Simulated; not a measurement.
# W5B6Co2, r2SCAN: a self-consistent calculation at fixed positions

Program: an electronic-structure code (development build), plane waves with its own PAW datasets. The cell is a crystal's, with a point defect. It was generated, and needn't be a real material.

## Input

Lengths are in Å, energies in eV and positions fractional. Keys for the starting density, mixing and convergence are left out.

```yaml
crystal:
  lattice:
    - [3.134355, -0.004445, -0.006922]
    - [1.573076, -4.159572, -0.007969]
    - [0.023404, -0.011486, -10.641281]
  atoms:
    - { symbol: W, position: [0.194457, 0.572965, 0.878454] }
    - { symbol: W, position: [0.804453, 0.372694, 0.402457] }
    - { symbol: W, position: [0.822581, 0.414469, 0.119697] }
    - { symbol: W, position: [0.259193, 0.580513, 0.605487] }
    - { symbol: B, position: [0.877458, 0.168359, 0.888302] }
    - { symbol: B, position: [0.091811, 0.76633, 0.381708] }
    - { symbol: B, position: [0.153893, 0.789849, 0.103457] }
    - { symbol: B, position: [0.990013, 0.133974, 0.60705] }
    - { symbol: W, position: [0.44946, 0.988556, 0.23075] }
    - { symbol: B, position: [0.795436, 0.371132, 0.753859] }
    - { symbol: B, position: [0.247324, 0.554782, 0.249185] }
    - { symbol: Co, position: [0.492144, 0.040943, 0.002316] }
    - { symbol: Co, position: [0.496031, 0.028867, 0.496467] }
kpoints:
  mp_grid: { grid: [6, 4, 2], shift: [0.0, 0.0, 0.5] }
magnetization:
  spin_polarized: false
scf:
  occupations: { method: fermi_dirac, width: 0.1395 }
  lower_state_search: "off"
hamiltonian:
  pseudopotentials: { kind: paw }
  xc: r2scan
basis:
  ecutwfc: 500
```

## Result

- Free energy: -63187.8777 eV per cell, -4860.6060 eV per atom (its zero depends on the PAW datasets)
- Energy extrapolated to zero smearing: -63187.6867 eV per cell
- Valence electrons: 122
- k-points at the start of the run: 24
- Spin: not polarised

Electrons near each atom are the smooth valence density's integral over a sphere (radii in Å: W 1.40, B 1.15, Co 1.39). The spheres may overlap, only waves up to 11 Å⁻¹ are summed, and the values aren't ionic charges.

| Atom | Electrons |
|---|---|
| W 1 | 12.57 |
| W 2 | 12.95 |
| W 3 | 13.16 |
| W 4 | 12.59 |
| B 5 | 3.26 |
| B 6 | 3.33 |
| B 7 | 3.54 |
| B 8 | 3.18 |
| W 9 | 13.20 |
| B 10 | 3.33 |
| B 11 | 3.72 |
| Co 12 | 17.71 |
| Co 13 | 17.89 |

Long-wave Fourier components of the smooth valence density, as its integral over the cell times exp(-iG·r), in electrons:

| h k l | d, Å | Re | Im |
|---|---|---|---|
| 0 0 1 | 10.641 | -0.23 | -13.1 |
| 0 0 2 | 5.321 | 24.5 | -2.62 |
| 0 1 0 | 4.157 | 5.07 | -8.73 |
| 0 1 1 | 3.875 | -5.16 | -9.52 |
| 0 1 -1 | 3.869 | 6.49 | 10.1 |
| 0 0 3 | 3.547 | -8.50 | 5.99 |
| 0 1 2 | 3.279 | 18.5 | -7.82 |
| 0 1 -2 | 3.272 | 14.6 | -5.75 |
| 1 1 0 | 2.936 | -17.5 | 1.58 |
| 1 0 0 | 2.930 | -19.8 | -4.76 |
| 1 1 1 | 2.833 | -19.5 | 8.30 |
| 1 0 1 | 2.827 | 11.1 | 5.03 |
| 1 1 -1 | 2.826 | 10.5 | -6.94 |
| 1 0 -1 | 2.823 | -8.97 | -5.59 |

This state isn't known to be the ground state.
